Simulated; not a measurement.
# Sm2In6, PBE: a self-consistent calculation at fixed positions

Program: an electronic-structure code (development build), plane waves with its own PAW datasets. The cell matches entry 1539321 of the Crystallography Open Database, at 0.979 times its volume per atom.

## Input

Lengths are in Å, energies in eV and positions fractional. Keys for the starting density, mixing and convergence are left out.

```yaml
crystal:
  lattice:
    - [4.58704257, 0.0, 0.0]
    - [0.0, 4.58704257, 0.0]
    - [0.0, 0.0, 9.17408515]
  atoms:
    - { symbol: Sm, position: [0.0, 0.0, 0.0], spin: 5.0 }
    - { symbol: Sm, position: [0.0, 0.0, 0.5], spin: 5.0 }
    - { symbol: In, position: [0.0, 0.5, 0.25] }
    - { symbol: In, position: [0.0, 0.5, 0.75] }
    - { symbol: In, position: [0.5, 0.0, 0.25] }
    - { symbol: In, position: [0.5, 0.0, 0.75] }
    - { symbol: In, position: [0.5, 0.5, 0.0] }
    - { symbol: In, position: [0.5, 0.5, 0.5] }
kpoints:
  mp_grid: { grid: [4, 4, 2], shift: [0.0, 0.0, 0.5] }
magnetization:
  spin_polarized: true
scf:
  occupations: { method: fermi_dirac }
hamiltonian:
  pseudopotentials: { kind: paw }
  xc: pbe
basis:
  ecutwfc: 420
```

## Result

- Free energy: -50079.4007 eV per cell, -6259.9251 eV per atom (its zero depends on the PAW datasets)
- Energy extrapolated to zero smearing: -50079.1292 eV per cell
- Valence electrons: 110
- k-points at the start of the run: 16 (the crystal's symmetry wasn't imposed)
- Spin: collinear
- Total spin moment of the cell: about 11.6 μB

Electrons near each atom are the smooth valence density's integral over a sphere (radii in Å: Sm 1.40, In 1.40). The spheres may overlap, only waves up to 11 Å⁻¹ are summed, and the values aren't ionic charges. The spin moments are the program's own, from other spheres that don't overlap.

| Atom | Electrons | Spin moment, μB |
|---|---|---|
| Sm 1 | 13.84 | 5.60 |
| Sm 2 | 13.84 | 5.59 |
| In 3 | 11.50 | 0.01 |
| In 4 | 11.50 | 0.01 |
| In 5 | 11.50 | 0.01 |
| In 6 | 11.50 | 0.01 |
| In 7 | 11.51 | 0.01 |
| In 8 | 11.51 | 0.01 |

Long-wave Fourier components of the smooth valence density, as its integral over the cell times exp(-iG·r), in electrons:

| h k l | d, Å | Re | Im |
|---|---|---|---|
| 0 0 2 | 4.587 | 3.82 | 0.00 |
| 0 1 0 | 4.587 | 3.83 | 0.00 |
| 1 0 0 | 4.587 | 3.83 | 0.00 |
| 0 1 2 | 3.244 | 2.47 | 0.00 |
| 0 1 -2 | 3.244 | 2.47 | 0.00 |
| 1 0 2 | 3.244 | 2.48 | 0.00 |
| 1 0 -2 | 3.244 | 2.48 | 0.00 |
| 1 1 0 | 3.244 | 2.50 | 0.00 |
| 1 -1 0 | 3.244 | 2.50 | 0.00 |
| 1 1 2 | 2.648 | 55.3 | 0.00 |
| 1 1 -2 | 2.648 | 55.3 | 0.00 |
| 1 -1 2 | 2.648 | 55.3 | 0.00 |
| 1 -1 -2 | 2.648 | 55.3 | 0.00 |
| 0 0 4 | 2.293 | 46.8 | 0.00 |

This state isn't known to be the ground state. An open f shell has many self-consistent states, and a run often ends in a higher one.
